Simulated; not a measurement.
# VSc, a composed functional: a self-consistent calculation at fixed positions

Program: an electronic-structure code (development build), plane waves with its own PAW datasets. The cell is a known structure type with other elements put in, then strained and with its atoms displaced. It was generated, and needn't be a real material.

## Input

Lengths are in Å, energies in eV and positions fractional. Keys for the starting density, mixing and convergence are left out.

```yaml
crystal:
  lattice:
    - [3.184931, -0.013143, -0.108968]
    - [-0.013143, 3.216333, 0.028838]
    - [-0.108968, 0.028838, 3.108409]
  atoms:
    - { symbol: V, position: [0.500204, 0.487323, 0.492955], spin: 2.0 }
    - { symbol: Sc, position: [0.002452, 0.000741, 0.990558] }
kpoints:
  mp_grid: { grid: [6, 6, 6], shift: [0.0, 0.5, 0.5] }
magnetization:
  spin_polarized: true
scf:
  occupations: { method: fermi_dirac }
hamiltonian:
  pseudopotentials: { kind: paw }
  xc: { exchange: slater, correlation: lda }
basis:
  ecutwfc: 420
```

## Result

- Free energy: -4948.4987 eV per cell, -2474.2494 eV per atom (its zero depends on the PAW datasets)
- Energy extrapolated to zero smearing: -4948.4280 eV per cell
- Valence electrons: 24
- k-points at the start of the run: 108
- Spin: collinear, with every site's spin moment under 0.01 μB

Electrons near each atom are the smooth valence density's integral over a sphere (radii in Å: V 1.40, Sc 1.40). The spheres may overlap, only waves up to 11 Å⁻¹ are summed, and the values aren't ionic charges.

| Atom | Electrons |
|---|---|
| V 1 | 12.30 |
| Sc 2 | 10.03 |

Long-wave Fourier components of the smooth valence density, as its integral over the cell times exp(-iG·r), in electrons:

| h k l | d, Å | Re | Im |
|---|---|---|---|
| 0 1 0 | 3.216 | -1.98 | -0.74 |
| 1 0 0 | 3.179 | -2.00 | -0.09 |
| 0 0 1 | 3.103 | -1.99 | 0.01 |
| 1 0 -1 | 2.301 | 11.5 | -0.67 |
| 1 -1 0 | 2.269 | 11.3 | -0.58 |
| 0 1 1 | 2.253 | 11.2 | 1.06 |
| 1 1 0 | 2.253 | 11.2 | 0.41 |
| 0 1 -1 | 2.213 | 11.0 | -0.07 |
| 1 0 1 | 2.147 | 10.6 | 0.46 |
| 1 -1 -1 | 1.888 | -1.49 | 0.39 |
| 1 1 -1 | 1.855 | -1.52 | -0.46 |
| 1 1 1 | 1.792 | -1.44 | -0.46 |
| 1 -1 1 | 1.780 | -1.47 | 0.34 |
| 0 2 0 | 1.608 | 7.03 | 0.65 |

This state isn't known to be the ground state.
